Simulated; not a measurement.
# Na4Zn2B2O8, a composed functional: a self-consistent calculation at fixed positions

Program: an electronic-structure code (development build), plane waves with its own PAW datasets. The cell is a known structure type with other elements put in, at an estimated volume, with no exact symmetry. It was generated, and needn't be a real material.

## Input

Lengths are in Å, energies in eV and positions fractional. Keys for the starting density, mixing and convergence are left out.

```yaml
crystal:
  lattice:
    - [6.86943681, 0.15133396, -0.11443756]
    - [0.11727273, 5.25184476, -0.08834879]
    - [-0.09437415, -0.08529739, 5.27325384]
  atoms:
    - { symbol: Na, position: [0.743287, 0.697784, 0.996589] }
    - { symbol: Na, position: [0.246265, 0.309772, 0.502999] }
    - { symbol: Na, position: [0.506462, 0.16841, 0.000916] }
    - { symbol: Na, position: [0.002896, 0.825917, 0.498072] }
    - { symbol: Zn, position: [0.999717, 0.197269, 0.995367] }
    - { symbol: Zn, position: [0.505557, 0.804965, 0.499967] }
    - { symbol: B, position: [0.24692, 0.687602, 0.001727] }
    - { symbol: B, position: [0.743002, 0.316199, 0.501118] }
    - { symbol: O, position: [0.728276, 0.601004, 0.433249] }
    - { symbol: O, position: [0.230749, 0.392405, 0.936303] }
    - { symbol: O, position: [0.554386, 0.159643, 0.437135] }
    - { symbol: O, position: [0.054774, 0.850657, 0.931031] }
    - { symbol: O, position: [0.937323, 0.216343, 0.359128] }
    - { symbol: O, position: [0.434925, 0.781533, 0.858795] }
    - { symbol: O, position: [0.292872, 0.693041, 0.299182] }
    - { symbol: O, position: [0.785256, 0.311133, 0.80266] }
kpoints:
  mp_grid: { grid: [3, 4, 4], shift: [0.0, 0.0, 0.5] }
magnetization:
  spin_polarized: false
scf:
  occupations: { method: methfessel_paxton, width: 0.0377 }
  lower_state_search: "off"
hamiltonian:
  pseudopotentials: { kind: paw }
  xc:
    exchange: { pbe: { weight: 1.0, kappa: 1.176, mu: 0.1528 } }
    correlation: pbesol
basis:
  ecutwfc: 420
```

## Result

- Free energy: -17341.4679 eV per cell, -1083.8417 eV per atom (its zero depends on the PAW datasets)
- Energy extrapolated to zero smearing: -17341.4674 eV per cell
- Valence electrons: 114
- k-points at the start of the run: 24
- Spin: not polarised

Electrons near each atom are the smooth valence density's integral over a sphere (radii in Å: Na 1.40, Zn 1.40, B 1.15, O 0.95). The spheres may overlap, only waves up to 11 Å⁻¹ are summed, and the values aren't ionic charges.

| Atom | Electrons |
|---|---|
| Na 1 | 8.47 |
| Na 2 | 8.46 |
| Na 3 | 8.50 |
| Na 4 | 8.47 |
| Zn 5 | 12.19 |
| Zn 6 | 12.16 |
| B 7 | 3.72 |
| B 8 | 3.78 |
| O 9 | 5.72 |
| O 10 | 5.68 |
| O 11 | 5.69 |
| O 12 | 5.72 |
| O 13 | 5.67 |
| O 14 | 5.67 |
| O 15 | 5.69 |
| O 16 | 5.70 |

Long-wave Fourier components of the smooth valence density, as its integral over the cell times exp(-iG·r), in electrons:

| h k l | d, Å | Re | Im |
|---|---|---|---|
| 1 0 0 | 6.861 | -0.54 | 0.53 |
| 0 0 1 | 5.269 | 0.08 | 0.56 |
| 0 1 0 | 5.246 | 2.92 | -0.11 |
| 1 1 0 | 4.258 | -0.40 | -9.88 |
| 1 0 -1 | 4.248 | 10.0 | -0.37 |
| 1 0 1 | 4.113 | 7.94 | -0.93 |
| 1 -1 0 | 4.083 | 0.87 | 9.96 |
| 0 1 -1 | 3.778 | -0.06 | -8.65 |
| 0 1 1 | 3.660 | 1.28 | -8.41 |
| 2 0 0 | 3.431 | 11.6 | 0.47 |
| 1 1 -1 | 3.390 | 0.37 | 0.24 |
| 1 1 1 | 3.239 | 3.53 | -1.21 |
| 1 -1 1 | 3.235 | 2.93 | 0.10 |
| 1 -1 -1 | 3.220 | -0.05 | 0.60 |

This state isn't known to be the ground state.
